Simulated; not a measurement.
# Pb8Pt2, PBE: a self-consistent calculation at fixed positions

Program: an electronic-structure code (development build), plane waves with its own PAW datasets. The cell is strained, with displaced atoms. It was generated, and needn't be a real material.

## Input

Lengths are in Å, energies in eV and positions fractional. Keys for the starting density, mixing and convergence are left out.

```yaml
crystal:
  lattice:
    - [6.615546, 0.002761, 0.004102]
    - [0.002761, 6.613285, 0.006118]
    - [0.00368, 0.005489, 5.940792]
  atoms:
    - { symbol: Pb, position: [0.170696, 0.666345, 0.275942] }
    - { symbol: Pb, position: [0.315232, 0.166147, 0.262728] }
    - { symbol: Pb, position: [0.817068, 0.30978, 0.243729] }
    - { symbol: Pb, position: [0.66707, 0.817213, 0.258726] }
    - { symbol: Pb, position: [0.176194, 0.322549, 0.749406] }
    - { symbol: Pb, position: [0.329856, 0.830285, 0.733456] }
    - { symbol: Pb, position: [0.802456, 0.678882, 0.762282] }
    - { symbol: Pb, position: [0.671338, 0.164383, 0.741852] }
    - { symbol: Pt, position: [0.996107, 0.004901, 0.990601] }
    - { symbol: Pt, position: [0.503796, 0.516249, 0.99809] }
kpoints:
  mp_grid: { grid: [3, 3, 3], shift: [0.0, 0.0, 0.5] }
magnetization:
  spin_polarized: false
scf:
  occupations: { method: methfessel_paxton, width: 0.0123 }
  lower_state_search: "off"
hamiltonian:
  pseudopotentials: { kind: paw }
  xc: pbe
basis:
  ecutwfc: 420
```

## Result

- Free energy: -120297.6562 eV per cell, -12029.7656 eV per atom (its zero depends on the PAW datasets)
- Energy extrapolated to zero smearing: -120297.6562 eV per cell
- Valence electrons: 148
- k-points at the start of the run: 14
- Spin: not polarised

Electrons near each atom are the smooth valence density's integral over a sphere (radii in Å: Pb 1.40, Pt 1.40). The spheres may overlap, only waves up to 11 Å⁻¹ are summed, and the values aren't ionic charges.

| Atom | Electrons |
|---|---|
| Pb 1 | 12.01 |
| Pb 2 | 12.03 |
| Pb 3 | 12.06 |
| Pb 4 | 12.07 |
| Pb 5 | 12.04 |
| Pb 6 | 12.06 |
| Pb 7 | 12.10 |
| Pb 8 | 12.05 |
| Pt 9 | 17.04 |
| Pt 10 | 17.07 |

Long-wave Fourier components of the smooth valence density, as its integral over the cell times exp(-iG·r), in electrons:

| h k l | d, Å | Re | Im |
|---|---|---|---|
| 1 0 0 | 6.615 | -2.32 | 1.25 |
| 0 1 0 | 6.613 | 2.09 | 1.19 |
| 0 0 1 | 5.941 | 27.5 | 1.23 |
| 1 1 0 | 4.679 | 11.0 | -3.87 |
| 1 -1 0 | 4.675 | 13.3 | 4.15 |
| 0 1 1 | 4.423 | -1.43 | 1.08 |
| 1 0 1 | 4.423 | 0.33 | 2.95 |
| 1 0 -1 | 4.417 | 1.56 | 5.02 |
| 0 1 -1 | 4.415 | -0.59 | -1.72 |
| 1 1 1 | 3.680 | 25.0 | -3.40 |
| 1 -1 -1 | 3.675 | 28.3 | -0.75 |
| 1 -1 1 | 3.673 | 27.2 | 3.44 |
| 1 1 -1 | 3.672 | 24.6 | -2.11 |
| 2 0 0 | 3.308 | -16.3 | -3.30 |

This state isn't known to be the ground state.
